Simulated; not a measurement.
# Sb8S8Ni8, a composed functional +U: a self-consistent calculation at fixed positions

Program: an electronic-structure code (development build), plane waves with its own PAW datasets. The cell is disordered. It was generated, and needn't be a real material.

## Input

Lengths are in Å, energies in eV and positions fractional. Keys for the starting density, mixing and convergence are left out.

```yaml
crystal:
  lattice:
    - [7.0674, -0.316744, -0.763588]
    - [-1.346666, 7.840233, -0.648401]
    - [0.810703, 0.823976, 7.331481]
  atoms:
    - { symbol: Sb, position: [0.614545, 0.448125, 0.437368] }
    - { symbol: Sb, position: [6.6e-05, 0.171334, 0.999837] }
    - { symbol: Sb, position: [0.252291, 0.440414, 0.832958] }
    - { symbol: Sb, position: [0.788997, 0.044333, 0.3089] }
    - { symbol: Sb, position: [0.401918, 0.683192, 0.569739] }
    - { symbol: Sb, position: [0.271814, 0.963931, 0.980026] }
    - { symbol: Sb, position: [0.95705, 0.693539, 0.411472] }
    - { symbol: Sb, position: [0.971614, 0.34853, 0.478555] }
    - { symbol: S, position: [0.478894, 0.225283, 0.814417] }
    - { symbol: S, position: [0.044969, 0.671883, 0.835219] }
    - { symbol: S, position: [0.639051, 0.045502, 0.989177] }
    - { symbol: S, position: [0.442116, 0.707135, 0.995993] }
    - { symbol: S, position: [0.296, 0.261375, 0.552239] }
    - { symbol: S, position: [0.010793, 0.482623, 0.104251] }
    - { symbol: S, position: [0.292258, 0.7778, 0.261788] }
    - { symbol: S, position: [0.858336, 0.058326, 0.677864] }
    - { symbol: Ni, position: [0.172626, 0.052001, 0.311274] }
    - { symbol: Ni, position: [0.819235, 0.385437, 0.808192] }
    - { symbol: Ni, position: [0.148577, 0.930626, 0.638756] }
    - { symbol: Ni, position: [0.51452, 0.029409, 0.563488] }
    - { symbol: Ni, position: [0.906009, 0.822797, 0.079461] }
    - { symbol: Ni, position: [0.717098, 0.727907, 0.782571] }
    - { symbol: Ni, position: [0.3103, 0.359467, 0.182989] }
    - { symbol: Ni, position: [0.671724, 0.521547, 0.080376] }
kpoints:
  mp_grid: { grid: [3, 3, 3], shift: [0.0, 0.5, 0.5] }
magnetization:
  spin_polarized: false
scf:
  occupations: { method: cold, width: 0.1629 }
  lower_state_search: "off"
hamiltonian:
  pseudopotentials: { kind: paw }
  xc: { exchange: { rpw86: 0.37, pbe: 0.63 }, correlation: lyp }
  hubbard: { projectors: atomic, sites: [{ species: Ni, l: d, u_eff: 5.52 }] }
basis:
  ecutwfc: 420
```

## Result

- Free energy: -106029.4448 eV per cell, -4417.8935 eV per atom (its zero depends on the PAW datasets)
- Energy extrapolated to zero smearing: -106029.4473 eV per cell
- Valence electrons: 312
- k-points at the start of the run: 14
- Spin: not polarised

Electrons near each atom are the smooth valence density's integral over a sphere (radii in Å: Sb 1.40, S 1.32, Ni 1.38). The spheres may overlap, only waves up to 11 Å⁻¹ are summed, and the values aren't ionic charges.

| Atom | Electrons |
|---|---|
| Sb 1 | 13.21 |
| Sb 2 | 13.33 |
| Sb 3 | 13.32 |
| Sb 4 | 13.20 |
| Sb 5 | 13.18 |
| Sb 6 | 13.29 |
| Sb 7 | 13.17 |
| Sb 8 | 13.24 |
| S 9 | 5.49 |
| S 10 | 5.44 |
| S 11 | 5.46 |
| S 12 | 5.43 |
| S 13 | 5.50 |
| S 14 | 5.44 |
| S 15 | 5.45 |
| S 16 | 5.34 |
| Ni 17 | 17.64 |
| Ni 18 | 17.59 |
| Ni 19 | 17.64 |
| Ni 20 | 17.52 |
| Ni 21 | 17.65 |
| Ni 22 | 17.47 |
| Ni 23 | 17.50 |
| Ni 24 | 17.49 |

Eigenvalues of the Hubbard occupation matrices (for one spin):

- Ni 17 3d: 0.91 0.92 0.94 0.95 0.96
- Ni 18 3d: 0.89 0.91 0.94 0.95 0.97
- Ni 19 3d: 0.87 0.90 0.94 0.96 0.97
- Ni 20 3d: 0.86 0.92 0.95 0.96 0.97
- Ni 21 3d: 0.89 0.92 0.94 0.95 0.96
- Ni 22 3d: 0.88 0.90 0.95 0.96 0.96
- Ni 23 3d: 0.91 0.92 0.93 0.95 0.96
- Ni 24 3d: 0.83 0.92 0.95 0.96 0.97

Long-wave Fourier components of the smooth valence density, as its integral over the cell times exp(-iG·r), in electrons:

| h k l | d, Å | Re | Im |
|---|---|---|---|
| 0 1 0 | 7.816 | 4.42 | 1.39 |
| 0 0 1 | 7.422 | 4.31 | 4.70 |
| 1 0 0 | 6.968 | 21.4 | 0.87 |
| 1 -1 0 | 5.819 | 28.6 | -26.1 |
| 0 1 1 | 5.409 | -28.0 | -4.07 |
| 0 1 -1 | 5.355 | -4.77 | 7.26 |
| 1 0 -1 | 5.081 | 21.9 | 22.4 |
| 1 0 1 | 5.079 | 2.50 | -0.82 |
| 1 1 0 | 4.745 | 1.84 | -27.0 |
| 1 -1 -1 | 4.597 | 34.8 | 30.5 |
| 1 -1 1 | 4.562 | 23.9 | -27.5 |
| 1 1 1 | 4.009 | 11.9 | -7.02 |
| 1 1 -1 | 3.987 | -20.8 | 8.41 |
| 0 2 0 | 3.908 | 29.9 | 21.8 |

This state isn't known to be the ground state.
